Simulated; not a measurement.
# F12Ag2Cd2, a composed functional: a self-consistent calculation at fixed positions

Program: an electronic-structure code (development build), plane waves with its own PAW datasets. The cell is a crystal's, with a point defect. It was generated, and needn't be a real material.

## Input

Lengths are in Å, energies in eV and positions fractional. Keys for the starting density, mixing and convergence are left out.

```yaml
crystal:
  lattice:
    - [2.386132, 4.504009, 0.006392]
    - [-4.931161, -0.021396, 0.055585]
    - [-2.336743, -1.251958, 9.756202]
  atoms:
    - { symbol: F, position: [0.339776, 0.932937, 0.155346] }
    - { symbol: F, position: [0.624253, 0.0432, 0.859304] }
    - { symbol: F, position: [0.049809, 0.502136, 0.345155] }
    - { symbol: F, position: [0.98551, 0.495939, 0.63787] }
    - { symbol: Ag, position: [0.525789, 0.503141, 0.508695] }
    - { symbol: F, position: [0.781399, 0.922393, 0.366084] }
    - { symbol: F, position: [0.240257, 0.108919, 0.637456] }
    - { symbol: Cd, position: [0.006971, 0.026684, 0.99565] }
    - { symbol: F, position: [0.421637, 0.164875, 0.36449] }
    - { symbol: F, position: [0.579269, 0.830525, 0.638826] }
    - { symbol: F, position: [0.982602, 0.282006, 0.138749] }
    - { symbol: F, position: [0.033531, 0.750688, 0.869028] }
    - { symbol: F, position: [0.640671, 0.547604, 0.144319] }
    - { symbol: F, position: [0.385153, 0.467613, 0.858662] }
    - { symbol: Cd, position: [0.72721, 0.221539, 0.245259] }
    - { symbol: Ag, position: [0.288894, 0.765454, 0.762103] }
kpoints:
  mp_grid: { grid: [4, 4, 2], shift: [0.5, 0.5, 0.0] }
magnetization:
  spin_polarized: false
scf:
  occupations: { method: fermi_dirac }
  lower_state_search: "off"
hamiltonian:
  pseudopotentials: { kind: paw }
  xc: { exchange: rpbe, correlation: lyp }
basis:
  ecutwfc: 420
```

## Result

- Free energy: -41428.7303 eV per cell, -2589.2956 eV per atom (its zero depends on the PAW datasets)
- Energy extrapolated to zero smearing: -41428.5878 eV per cell
- Valence electrons: 162
- k-points at the start of the run: 16
- Spin: not polarised

Electrons near each atom are the smooth valence density's integral over a sphere (radii in Å: F 0.96, Ag 1.40, Cd 1.40). The spheres may overlap, only waves up to 11 Å⁻¹ are summed, and the values aren't ionic charges.

| Atom | Electrons |
|---|---|
| F 1 | 6.69 |
| F 2 | 6.74 |
| F 3 | 6.69 |
| F 4 | 6.64 |
| Ag 5 | 17.72 |
| F 6 | 6.77 |
| F 7 | 6.68 |
| Cd 8 | 18.55 |
| F 9 | 6.63 |
| F 10 | 6.64 |
| F 11 | 6.85 |
| F 12 | 6.77 |
| F 13 | 6.70 |
| F 14 | 6.76 |
| Cd 15 | 20.64 |
| Ag 16 | 19.43 |

Long-wave Fourier components of the smooth valence density, as its integral over the cell times exp(-iG·r), in electrons:

| h k l | d, Å | Re | Im |
|---|---|---|---|
| 0 0 1 | 9.738 | 2.38 | -0.56 |
| 0 0 2 | 4.869 | -14.8 | 0.67 |
| 1 0 0 | 4.462 | -6.23 | 0.70 |
| 0 1 0 | 4.290 | 7.35 | -2.56 |
| 1 0 -1 | 4.253 | -6.08 | 0.71 |
| 1 -1 -1 | 4.243 | 3.14 | -0.91 |
| 0 1 1 | 4.186 | -10.1 | -1.53 |
| 1 -1 0 | 4.141 | -7.28 | 3.23 |
| 1 0 1 | 3.885 | 58.0 | -6.99 |
| 0 1 -1 | 3.709 | 59.1 | 0.42 |
| 1 -1 -2 | 3.679 | 60.3 | -1.56 |
| 0 1 2 | 3.516 | -6.77 | 3.65 |
| 1 0 -2 | 3.504 | 6.38 | 1.44 |
| 1 -1 1 | 3.489 | -3.30 | 6.12 |

This state isn't known to be the ground state.
